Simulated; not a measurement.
# BO2, BLYP: a self-consistent calculation at fixed positions

Program: an electronic-structure code (development build), plane waves with its own PAW datasets. The system is an isolated atom, molecule or cluster in a periodic box.

## Input

Lengths are in Å, energies in eV and positions fractional. Keys for the starting density, mixing and convergence are left out.

```yaml
crystal:
  lattice:
    - [11.78999, 0.0, 0.0]
    - [0.0, 11.65537, 0.0]
    - [0.0, 0.0, 12.540325]
  atoms:
    - { symbol: B, position: [0.493685536, 0.500732524, 0.503197755] }
    - { symbol: O, position: [0.449771931, 0.454966804, 0.422860378] }
    - { symbol: O, position: [0.550228069, 0.545033196, 0.577139622] }
kpoints:
  mp_grid: { grid: [1, 1, 1], shift: [0.0, 0.0, 0.0] }
magnetization:
  spin_polarized: false
scf:
  occupations: { method: fermi_dirac, width: 0.0808 }
  lower_state_search: "off"
hamiltonian:
  pseudopotentials: { kind: paw }
  xc: blyp
total_charge: -1
basis:
  ecutwfc: 420
```

## Result

- Free energy: -1298.9456 eV per cell, -432.9819 eV per atom (its zero depends on the PAW datasets)
- Energy extrapolated to zero smearing: -1298.9456 eV per cell
- Valence electrons: 16
- k-points at the start of the run: 1
- Spin: not polarised

Electrons near each atom are the smooth valence density's integral over a sphere (radii in Å: B 1.15, O 0.95). The spheres may overlap, only waves up to 11 Å⁻¹ are summed, and the values aren't ionic charges.

| Atom | Electrons |
|---|---|
| B 1 | 5.40 |
| O 2 | 5.85 |
| O 3 | 5.84 |

Long-wave Fourier components of the smooth valence density, as its integral over the cell times exp(-iG·r), in electrons:

| h k l | d, Å | Re | Im |
|---|---|---|---|
| 0 0 1 | 12.540 | -14.0 | 0.05 |
| 1 0 0 | 11.790 | -14.8 | -0.10 |
| 0 1 0 | 11.655 | -14.9 | 0.01 |
| 1 0 1 | 8.590 | 11.1 | 0.04 |
| 1 0 -1 | 8.590 | 14.8 | 0.15 |
| 0 1 1 | 8.537 | 11.4 | -0.06 |
| 0 1 -1 | 8.537 | 14.8 | 0.04 |
| 1 1 0 | 8.289 | 12.7 | 0.08 |
| 1 -1 0 | 8.289 | 15.0 | 0.11 |
| 1 1 1 | 6.915 | -7.86 | -0.03 |
| 1 1 -1 | 6.915 | -14.5 | -0.13 |
| 1 -1 1 | 6.915 | -12.9 | -0.05 |
| 1 -1 -1 | 6.915 | -13.3 | -0.15 |
| 0 0 2 | 6.270 | 8.90 | -0.08 |

This state isn't known to be the ground state.
